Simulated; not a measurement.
# NaZn4As3, a composed functional: a self-consistent calculation at fixed positions

Program: an electronic-structure code (development build), plane waves with its own PAW datasets. The cell matches entry 4326072 of the Crystallography Open Database, at 1.002 times its volume per atom.

## Input

Lengths are in Å, energies in eV and positions fractional. Keys for the starting density, mixing and convergence are left out.

```yaml
crystal:
  lattice:
    - [2.085975, 3.613008, 0.0]
    - [-2.085975, 3.613008, 0.0]
    - [0.0, -2.408672, 10.960028]
  atoms:
    - { symbol: Na, position: [0.5, 0.5, 0.5] }
    - { symbol: Zn, position: [0.09206, 0.09206, 0.27618] }
    - { symbol: Zn, position: [0.90794, 0.90794, 0.72382] }
    - { symbol: Zn, position: [0.3006, 0.3006, 0.9018] }
    - { symbol: Zn, position: [0.6994, 0.6994, 0.0982] }
    - { symbol: As, position: [0.22599, 0.22599, 0.67797] }
    - { symbol: As, position: [0.77401, 0.77401, 0.32203] }
    - { symbol: As, position: [0.0, 0.0, 0.0] }
kpoints:
  mp_grid: { grid: [5, 5, 2], shift: [0.5, 0.5, 0.0] }
magnetization:
  spin_polarized: false
scf:
  occupations: { method: gaussian, width: 0.1 }
  lower_state_search: "off"
hamiltonian:
  pseudopotentials: { kind: paw }
  xc: { exchange: slater, correlation: pbe }
basis:
  ecutwfc: 420
```

## Result

- Free energy: -28518.7556 eV per cell, -3564.8445 eV per atom (its zero depends on the PAW datasets)
- Energy extrapolated to zero smearing: -28518.7549 eV per cell
- Valence electrons: 102
- k-points at the start of the run: 18
- Spin: not polarised

Electrons near each atom are the smooth valence density's integral over a sphere (radii in Å: Na 1.40, Zn 1.40, As 1.40). The spheres may overlap, only waves up to 11 Å⁻¹ are summed, and the values aren't ionic charges.

| Atom | Electrons |
|---|---|
| Na 1 | 8.26 |
| Zn 2 | 11.31 |
| Zn 3 | 11.31 |
| Zn 4 | 11.22 |
| Zn 5 | 11.22 |
| As 6 | 14.18 |
| As 7 | 14.18 |
| As 8 | 14.10 |

Long-wave Fourier components of the smooth valence density, as its integral over the cell times exp(-iG·r), in electrons:

| h k l | d, Å | Re | Im |
|---|---|---|---|
| 0 0 1 | 10.960 | 8.22 | 0.00 |
| 0 0 2 | 5.480 | -8.25 | 0.00 |
| 0 0 3 | 3.653 | 29.9 | 0.00 |
| 0 1 0 | 3.591 | 17.0 | 0.00 |
| 1 0 0 | 3.591 | 17.0 | 0.00 |
| 1 1 -1 | 3.591 | 17.0 | 0.00 |
| 0 1 -1 | 3.529 | -10.4 | 0.00 |
| 1 0 -1 | 3.529 | -10.4 | 0.00 |
| 1 1 0 | 3.529 | -10.4 | 0.00 |
| 0 1 1 | 3.308 | 28.4 | 0.00 |
| 1 0 1 | 3.308 | 28.4 | 0.00 |
| 1 1 -2 | 3.308 | 28.4 | 0.00 |
| 0 1 -2 | 3.167 | -16.1 | 0.00 |
| 1 0 -2 | 3.167 | -16.1 | 0.00 |

This state isn't known to be the ground state.
